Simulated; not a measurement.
# Gd2O2Br2, PBE: a self-consistent calculation at fixed positions

Program: an electronic-structure code (development build), plane waves with its own PAW datasets. The cell is a known structure type with other elements put in, at an estimated volume. It was generated, and needn't be a real material.

## Input

Lengths are in Å, energies in eV and positions fractional. Keys for the starting density, mixing and convergence are left out.

```yaml
crystal:
  lattice:
    - [4.090349, 0.0, 0.0]
    - [0.0, 4.090349, 0.0]
    - [0.0, 0.0, 7.509584]
  atoms:
    - { symbol: Gd, position: [0.25, 0.25, 0.15763] }
    - { symbol: Gd, position: [0.75, 0.75, 0.84237] }
    - { symbol: O, position: [0.75, 0.25, 0.0] }
    - { symbol: O, position: [0.25, 0.75, 0.0] }
    - { symbol: Br, position: [0.25, 0.25, 0.64087] }
    - { symbol: Br, position: [0.75, 0.75, 0.35913] }
kpoints:
  mp_grid: { grid: [5, 5, 3], shift: [0.0, 0.0, 0.5] }
magnetization:
  spin_polarized: false
scf:
  occupations: { method: fermi_dirac, width: 0.074 }
  lower_state_search: "off"
hamiltonian:
  pseudopotentials: { kind: paw }
  xc: pbe
basis:
  ecutwfc: 420
```

## Result

- Free energy: -25362.0645 eV per cell, -4227.0108 eV per atom (its zero depends on the PAW datasets)
- Energy extrapolated to zero smearing: -25361.5812 eV per cell
- Valence electrons: 62
- k-points at the start of the run: 12
- Spin: not polarised

Electrons near each atom are the smooth valence density's integral over a sphere (radii in Å: Gd 1.40, O 0.95, Br 1.40). The spheres may overlap, only waves up to 11 Å⁻¹ are summed, and the values aren't ionic charges.

| Atom | Electrons |
|---|---|
| Gd 1 | 15.75 |
| Gd 2 | 15.75 |
| O 3 | 5.63 |
| O 4 | 5.63 |
| Br 5 | 6.08 |
| Br 6 | 6.08 |

Long-wave Fourier components of the smooth valence density, as its integral over the cell times exp(-iG·r), in electrons:

| h k l | d, Å | Re | Im |
|---|---|---|---|
| 0 0 1 | 7.510 | 21.5 | 0.00 |
| 0 0 2 | 3.755 | -1.16 | 0.00 |
| 0 1 1 | 3.592 | -14.1 | 0.00 |
| 0 1 -1 | 3.592 | 14.1 | 0.00 |
| 1 0 1 | 3.592 | -14.1 | 0.00 |
| 1 0 -1 | 3.592 | 14.1 | 0.00 |
| 1 1 0 | 2.892 | -16.8 | 0.00 |
| 1 -1 0 | 2.892 | 16.8 | 0.00 |
| 0 1 2 | 2.766 | -22.8 | 0.00 |
| 0 1 -2 | 2.766 | 22.8 | 0.00 |
| 1 0 2 | 2.766 | -22.8 | 0.00 |
| 1 0 -2 | 2.766 | 22.8 | 0.00 |
| 1 1 1 | 2.699 | 0.82 | 0.00 |
| 1 1 -1 | 2.699 | 0.82 | 0.00 |

This state isn't known to be the ground state.
